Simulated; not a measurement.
# Br6TiCs2Cl, r2SCAN: a self-consistent calculation at fixed positions

Program: an electronic-structure code (development build), plane waves with its own PAW datasets. The cell is a crystal's, with a point defect. It was generated, and needn't be a real material.

## Input

Lengths are in Å, energies in eV and positions fractional. Keys for the starting density, mixing and convergence are left out.

```yaml
crystal:
  lattice:
    - [7.63397, -0.038616, -0.001497]
    - [-3.850428, 6.578805, 0.023595]
    - [-0.001213, 0.021388, 6.207808]
  atoms:
    - { symbol: Br, position: [0.168127, 0.823987, 0.24756] }
    - { symbol: Br, position: [0.173235, 0.331441, 0.239345] }
    - { symbol: Br, position: [0.661384, 0.848552, 0.255015] }
    - { symbol: Br, position: [0.811673, 0.151144, 0.750591] }
    - { symbol: Br, position: [0.335713, 0.184335, 0.750786] }
    - { symbol: Br, position: [0.844835, 0.695969, 0.750088] }
    - { symbol: Ti, position: [0.981594, 0.99329, 0.001564] }
    - { symbol: Cs, position: [0.671433, 0.339208, 0.249561] }
    - { symbol: Cs, position: [0.342424, 0.658495, 0.75402] }
    - { symbol: Cl, position: [0.092539, 0.915485, 0.550421] }
kpoints:
  mp_grid: { grid: [3, 3, 3], shift: [0.5, 0.5, 0.0] }
magnetization:
  spin_polarized: true
scf:
  occupations: { method: fermi_dirac }
hamiltonian:
  pseudopotentials: { kind: paw }
  xc: r2scan
basis:
  ecutwfc: 500
```

## Result

- Free energy: -31725.7461 eV per cell, -3172.5746 eV per atom (its zero depends on the PAW datasets)
- Energy extrapolated to zero smearing: -31725.6766 eV per cell
- Valence electrons: 79
- k-points at the start of the run: 14
- Spin: collinear
- Total spin moment of the cell: about 0.5 μB

Electrons near each atom are the smooth valence density's integral over a sphere (radii in Å: Br 1.40, Ti 1.40, Cs 1.40, Cl 1.28). The spheres may overlap, only waves up to 11 Å⁻¹ are summed, and the values aren't ionic charges. The spin moments are the program's own, from other spheres that don't overlap.

| Atom | Electrons | Spin moment, μB |
|---|---|---|
| Br 1 | 6.23 | -0.08 |
| Br 2 | 6.11 | -0.02 |
| Br 3 | 6.12 | -0.01 |
| Br 4 | 6.11 | -0.01 |
| Br 5 | 6.20 | -0.08 |
| Br 6 | 6.30 | -0.10 |
| Ti 7 | 10.62 | 1.08 |
| Cs 8 | 6.68 | -0.01 |
| Cs 9 | 6.68 | 0.00 |
| Cl 10 | 6.53 | -0.27 |

Long-wave Fourier components of the smooth valence density, as its integral over the cell times exp(-iG·r), in electrons:

| h k l | d, Å | Re | Im |
|---|---|---|---|
| 1 -1 0 | 6.627 | 12.9 | -2.96 |
| 1 0 0 | 6.569 | 13.3 | -1.75 |
| 0 1 0 | 6.559 | 15.2 | 3.44 |
| 0 0 1 | 6.208 | 5.32 | 1.66 |
| 1 -1 -1 | 4.539 | 6.86 | 2.93 |
| 0 1 1 | 4.524 | 2.87 | -0.48 |
| 1 -1 1 | 4.522 | 7.17 | 7.23 |
| 1 0 1 | 4.519 | 6.65 | 3.92 |
| 1 0 -1 | 4.505 | 3.80 | 2.28 |
| 0 1 -1 | 4.493 | 6.55 | -4.11 |
| 2 -1 0 | 3.817 | 8.31 | -5.22 |
| 1 -2 0 | 3.811 | 8.65 | -3.05 |
| 1 1 0 | 3.778 | 13.3 | 3.89 |
| 2 -2 0 | 3.314 | -7.55 | -2.23 |

This state isn't known to be the ground state.
